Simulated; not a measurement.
# IrCl2, a composed functional: a self-consistent calculation at fixed positions

Program: an electronic-structure code (development build), plane waves with its own PAW datasets. The system is an isolated atom, molecule or cluster in a periodic box.

## Input

Lengths are in Å, energies in eV and positions fractional. Keys for the starting density, mixing and convergence are left out.

```yaml
crystal:
  lattice:
    - [14.013246, 0.0, 0.0]
    - [0.0, 14.013246, 0.0]
    - [0.0, 0.0, 14.013246]
  atoms:
    - { symbol: Ir, position: [0.5, 0.5, 0.5] }
    - { symbol: Cl, position: [0.638162869, 0.5, 0.595847799] }
    - { symbol: Cl, position: [0.361837131, 0.5, 0.595847799] }
kpoints:
  mp_grid: { grid: [1, 1, 1], shift: [0.0, 0.0, 0.0] }
magnetization:
  spin_polarized: false
scf:
  occupations: { method: gaussian, width: 0.0307 }
  lower_state_search: "off"
hamiltonian:
  pseudopotentials: { kind: paw }
  xc: { exchange: r2scan, correlation: pbe }
total_charge: 1
basis:
  ecutwfc: 500
```

## Result

- Free energy: -14101.9731 eV per cell, -4700.6577 eV per atom (its zero depends on the PAW datasets)
- Energy extrapolated to zero smearing: -14101.9689 eV per cell
- Valence electrons: 30
- k-points at the start of the run: 1
- Spin: not polarised

Electrons near each atom are the smooth valence density's integral over a sphere (radii in Å: Ir 1.40, Cl 1.28). The spheres may overlap, only waves up to 11 Å⁻¹ are summed, and the values aren't ionic charges.

| Atom | Electrons |
|---|---|
| Ir 1 | 15.29 |
| Cl 2 | 6.00 |
| Cl 3 | 6.00 |

Long-wave Fourier components of the smooth valence density, as its integral over the cell times exp(-iG·r), in electrons:

| h k l | d, Å | Re | Im |
|---|---|---|---|
| 0 0 1 | 14.013 | -26.9 | 7.58 |
| 0 1 0 | 14.013 | -29.1 | 0.00 |
| 1 0 0 | 14.013 | -24.5 | 0.00 |
| 0 1 1 | 9.909 | 26.1 | -7.34 |
| 0 1 -1 | 9.909 | 26.1 | 7.34 |
| 1 0 1 | 9.909 | 22.4 | -4.85 |
| 1 0 -1 | 9.909 | 22.4 | 4.85 |
| 1 1 0 | 9.909 | 23.9 | 0.00 |
| 1 -1 0 | 9.909 | 23.9 | 0.00 |
| 1 1 1 | 8.091 | -21.8 | 4.69 |
| 1 1 -1 | 8.091 | -21.8 | -4.69 |
| 1 -1 1 | 8.091 | -21.8 | 4.69 |
| 1 -1 -1 | 8.091 | -21.8 | -4.69 |
| 0 0 2 | 7.007 | 19.2 | -11.4 |

This state isn't known to be the ground state.
